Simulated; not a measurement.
# S4GeP, r2SCAN: a self-consistent calculation at fixed positions

Program: an electronic-structure code (development build), plane waves with its own PAW datasets. The cell is a known structure type with other elements put in, then strained and with its atoms displaced. It was generated, and needn't be a real material.

## Input

Lengths are in Å, energies in eV and positions fractional. Keys for the starting density, mixing and convergence are left out.

```yaml
crystal:
  lattice:
    - [-0.05193, 5.731555, 0.026453]
    - [5.502049, -0.05193, 0.007083]
    - [2.719355, 2.818506, -4.389945]
  atoms:
    - { symbol: S, position: [0.387197, 0.452247, 0.725548] }
    - { symbol: S, position: [0.563118, 0.122194, 0.265681] }
    - { symbol: S, position: [0.89726, 0.828392, 0.709466] }
    - { symbol: S, position: [0.176713, 0.644379, 0.243532] }
    - { symbol: Ge, position: [0.024111, 0.018873, 0.966719] }
    - { symbol: P, position: [0.260666, 0.74621, 0.483388] }
kpoints:
  mp_grid: { grid: [4, 4, 4], shift: [0.5, 0.0, 0.5] }
magnetization:
  spin_polarized: false
scf:
  occupations: { method: gaussian, width: 0.0168 }
  lower_state_search: "off"
hamiltonian:
  pseudopotentials: { kind: paw }
  xc: r2scan
basis:
  ecutwfc: 500
```

## Result

- Free energy: -8685.9578 eV per cell, -1447.6596 eV per atom (its zero depends on the PAW datasets)
- Energy extrapolated to zero smearing: -8685.9574 eV per cell
- Valence electrons: 43
- k-points at the start of the run: 32
- Spin: not polarised

Electrons near each atom are the smooth valence density's integral over a sphere (radii in Å: S 1.32, Ge 1.40, P 1.39). The spheres may overlap, only waves up to 11 Å⁻¹ are summed, and the values aren't ionic charges.

| Atom | Electrons |
|---|---|
| S 1 | 5.43 |
| S 2 | 5.35 |
| S 3 | 5.37 |
| S 4 | 5.51 |
| Ge 5 | 12.66 |
| P 6 | 5.70 |

Long-wave Fourier components of the smooth valence density, as its integral over the cell times exp(-iG·r), in electrons:

| h k l | d, Å | Re | Im |
|---|---|---|---|
| 1 0 0 | 4.825 | 9.37 | -7.31 |
| 1 0 1 | 4.784 | 9.60 | 5.42 |
| 0 1 0 | 4.672 | 9.78 | 4.57 |
| 0 1 1 | 4.661 | 9.55 | -4.82 |
| 0 0 1 | 4.407 | 6.21 | 1.85 |
| 1 -1 0 | 4.006 | 8.00 | -0.80 |
| 1 1 1 | 3.932 | 8.42 | -1.15 |
| 1 -1 -1 | 2.971 | 10.4 | -11.7 |
| 1 -1 1 | 2.957 | 9.80 | 11.3 |
| 1 1 0 | 2.946 | 11.8 | 6.62 |
| 1 1 2 | 2.922 | 11.4 | -7.48 |
| 2 0 1 | 2.865 | 2.14 | -0.96 |
| 0 2 1 | 2.751 | 3.10 | 0.48 |
| 1 0 -1 | 2.624 | 9.38 | -3.32 |

This state isn't known to be the ground state.
